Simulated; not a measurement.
# ONa5SNi, r2SCAN: a self-consistent calculation at fixed positions

Program: an electronic-structure code (development build), plane waves with its own PAW datasets. The cell is a crystal's, with a point defect. It was generated, and needn't be a real material.

## Input

Lengths are in Å, energies in eV and positions fractional. Keys for the starting density, mixing and convergence are left out.

```yaml
crystal:
  lattice:
    - [4.655906, -0.011866, -0.038102]
    - [-0.011866, 4.624386, -0.02874]
    - [-0.067703, -0.051066, 7.957742]
  atoms:
    - { symbol: O, position: [0.010236, 0.003948, 0.779066] }
    - { symbol: Na, position: [0.003779, 0.485274, 0.253206] }
    - { symbol: Na, position: [0.479675, 0.013845, 0.256668] }
    - { symbol: Na, position: [0.979239, 0.490999, 0.749504] }
    - { symbol: Na, position: [0.503547, 0.00535, 0.753258] }
    - { symbol: S, position: [0.517501, 0.510219, 0.478512] }
    - { symbol: Na, position: [0.003052, 0.007692, 0.491518] }
    - { symbol: Ni, position: [0.004837, 0.011151, 0.997844] }
kpoints:
  mp_grid: { grid: [4, 4, 3], shift: [0.5, 0.0, 0.5] }
magnetization:
  spin_polarized: false
scf:
  occupations: { method: fermi_dirac, width: 0.0858 }
  lower_state_search: "off"
hamiltonian:
  pseudopotentials: { kind: paw }
  xc: r2scan
basis:
  ecutwfc: 500
```

## Result

- Free energy: -14765.5173 eV per cell, -1845.6897 eV per atom (its zero depends on the PAW datasets)
- Energy extrapolated to zero smearing: -14765.4485 eV per cell
- Valence electrons: 75
- k-points at the start of the run: 24
- Spin: not polarised

Electrons near each atom are the smooth valence density's integral over a sphere (radii in Å: O 0.95, Na 1.40, S 1.32, Ni 1.38). The spheres may overlap, only waves up to 11 Å⁻¹ are summed, and the values aren't ionic charges.

| Atom | Electrons |
|---|---|
| O 1 | 5.72 |
| Na 2 | 8.29 |
| Na 3 | 8.30 |
| Na 4 | 8.34 |
| Na 5 | 8.33 |
| S 6 | 5.25 |
| Na 7 | 8.30 |
| Ni 8 | 17.80 |

Long-wave Fourier components of the smooth valence density, as its integral over the cell times exp(-iG·r), in electrons:

| h k l | d, Å | Re | Im |
|---|---|---|---|
| 0 0 1 | 7.956 | 4.17 | 4.77 |
| 1 0 0 | 4.655 | 24.6 | -0.47 |
| 0 1 0 | 4.624 | 24.6 | -3.40 |
| 1 0 -1 | 4.048 | 14.7 | -6.19 |
| 0 1 -1 | 4.020 | 13.4 | -6.49 |
| 1 0 1 | 3.989 | 11.0 | 4.58 |
| 0 0 2 | 3.978 | -7.93 | 5.02 |
| 0 1 1 | 3.976 | 12.3 | 4.53 |
| 1 -1 0 | 3.289 | 1.62 | -0.83 |
| 1 1 0 | 3.272 | 1.38 | -4.50 |
| 1 0 -2 | 3.050 | 13.2 | -1.24 |
| 1 1 -1 | 3.049 | 4.90 | -4.51 |
| 1 -1 -1 | 3.043 | 5.29 | -3.23 |
| 1 -1 1 | 3.037 | 5.45 | 4.22 |

This state isn't known to be the ground state.
